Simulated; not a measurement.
# P2Cu2Li, r2SCAN with spin-orbit coupling: a self-consistent calculation at fixed positions

Program: an electronic-structure code (development build), plane waves with its own PAW datasets. The cell is strained, with displaced atoms. It was generated, and needn't be a real material.

## Input

Lengths are in Å, energies in eV and positions fractional. Keys for the starting density, mixing and convergence are left out.

```yaml
crystal:
  lattice:
    - [-0.010545, 3.8053, 0.019866]
    - [3.891774, -0.010545, -0.100981]
    - [2.064665, 1.872972, -4.799266]
  atoms:
    - { symbol: P, position: [0.377214, 0.407435, 0.199767] }
    - { symbol: P, position: [0.594975, 0.617547, 0.764034] }
    - { symbol: Cu, position: [0.764444, 0.251927, 0.494193], spin: 1, spin_axis: [0.372, 0.33747, -0.86471] }
    - { symbol: Cu, position: [0.266048, 0.734865, 0.532346], spin: 1, spin_axis: [0.372, 0.33747, -0.86471] }
    - { symbol: Li, position: [0.996364, 0.000208, 0.999971] }
kpoints:
  mp_grid: { grid: [5, 5, 4], shift: [0.5, 0.5, 0.0] }
magnetization:
  noncollinear: true
  spin_orbit: true
scf:
  occupations: { method: cold, width: 0.2152 }
hamiltonian:
  pseudopotentials: { kind: paw_fr }
  xc: r2scan
basis:
  ecutwfc: 500
```

## Result

- Free energy: -14983.4970 eV per cell, -2996.6994 eV per atom (its zero depends on the PAW datasets)
- Energy extrapolated to zero smearing: -14983.4979 eV per cell
- Valence electrons: 51
- k-points at the start of the run: 100
- Spin: spinor wavefunctions, with every site's spin moment under 0.01 μB

Electrons near each atom are the smooth valence density's integral over a sphere (radii in Å: P 1.39, Cu 1.40, Li 1.40). The spheres may overlap, only waves up to 11 Å⁻¹ are summed, and the values aren't ionic charges.

| Atom | Electrons |
|---|---|
| P 1 | 4.93 |
| P 2 | 5.32 |
| Cu 3 | 18.92 |
| Cu 4 | 19.04 |
| Li 5 | 2.58 |

Long-wave Fourier components of the smooth valence density, as its integral over the cell times exp(-iG·r), in electrons:

| h k l | d, Å | Re | Im |
|---|---|---|---|
| 0 0 1 | 4.754 | -29.8 | 2.95 |
| 0 1 1 | 3.666 | -3.93 | -0.04 |
| 1 0 0 | 3.545 | -1.91 | -0.27 |
| 0 1 0 | 3.535 | -3.47 | 0.22 |
| 1 0 1 | 3.520 | 2.20 | -1.40 |
| 1 -1 0 | 2.726 | -23.1 | 4.36 |
| 1 1 1 | 2.712 | -23.0 | 4.21 |
| 0 1 2 | 2.521 | 7.69 | -0.47 |
| 1 0 -1 | 2.447 | -0.44 | 0.05 |
| 1 0 2 | 2.423 | -3.66 | 2.00 |
| 1 -1 -1 | 2.411 | 27.8 | -1.37 |
| 0 1 -1 | 2.396 | 6.86 | 0.42 |
| 1 1 2 | 2.386 | 26.6 | -5.48 |
| 0 0 2 | 2.377 | 24.5 | -4.61 |

This state isn't known to be the ground state.
